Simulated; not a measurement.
# Mn2F2, PBE: a self-consistent calculation at fixed positions

Program: an electronic-structure code (development build), plane waves with its own PAW datasets. The cell is a known structure type with other elements put in, then strained and with its atoms displaced. It was generated, and needn't be a real material.

## Input

Lengths are in Å, energies in eV and positions fractional. Keys for the starting density, mixing and convergence are left out.

```yaml
crystal:
  lattice:
    - [3.343947, -0.04902, -0.051078]
    - [-1.714426, 2.855558, -0.068408]
    - [-0.083746, -0.177863, 5.431209]
  atoms:
    - { symbol: Mn, position: [0.361447, 0.67542, 0.996537], spin: 4.5 }
    - { symbol: Mn, position: [0.675975, 0.357641, 0.503367], spin: 4.5 }
    - { symbol: F, position: [0.322301, 0.647734, 0.383527], spin: 0.0 }
    - { symbol: F, position: [0.662362, 0.317618, 0.894344], spin: 0.0 }
kpoints:
  mp_grid: { grid: [6, 6, 4], shift: [0.5, 0.0, 0.0] }
magnetization:
  spin_polarized: true
scf:
  occupations: { method: fermi_dirac }
hamiltonian:
  pseudopotentials: { kind: paw }
  xc: pbe
basis:
  ecutwfc: 420
```

## Result

- Free energy: -9411.6859 eV per cell, -2352.9215 eV per atom (its zero depends on the PAW datasets)
- Energy extrapolated to zero smearing: -9411.6492 eV per cell
- Valence electrons: 44
- k-points at the start of the run: 72
- Spin: collinear
- Total spin moment of the cell: about 8.7 μB

Electrons near each atom are the smooth valence density's integral over a sphere (radii in Å: Mn 1.40, F 0.96). The spheres may overlap, only waves up to 11 Å⁻¹ are summed, and the values aren't ionic charges. The spin moments are the program's own, from other spheres that don't overlap.

| Atom | Electrons | Spin moment, μB |
|---|---|---|
| Mn 1 | 14.49 | 3.57 |
| Mn 2 | 14.38 | 3.63 |
| F 3 | 6.79 | 0.12 |
| F 4 | 6.81 | 0.12 |

Long-wave Fourier components of the smooth valence density, as its integral over the cell times exp(-iG·r), in electrons:

| h k l | d, Å | Re | Im |
|---|---|---|---|
| 0 0 1 | 5.420 | 0.27 | 0.26 |
| 1 -1 0 | 2.916 | -13.6 | 0.45 |
| 1 0 0 | 2.838 | -15.9 | 1.02 |
| 0 1 0 | 2.825 | -16.0 | 0.55 |
| 0 0 2 | 2.710 | 21.3 | 9.95 |
| 1 0 -1 | 2.579 | 3.31 | -8.67 |
| 0 1 -1 | 2.577 | -3.15 | 8.76 |
| 1 -1 1 | 2.575 | 5.17 | 10.4 |
| 1 -1 -1 | 2.562 | -5.70 | 11.1 |
| 1 0 1 | 2.454 | -7.61 | -9.02 |
| 0 1 1 | 2.440 | 7.35 | 9.39 |
| 0 1 -2 | 2.024 | -8.79 | 4.35 |
| 1 0 -2 | 2.022 | -9.95 | 5.39 |
| 1 -1 2 | 1.992 | -7.79 | -4.35 |

This state isn't known to be the ground state.
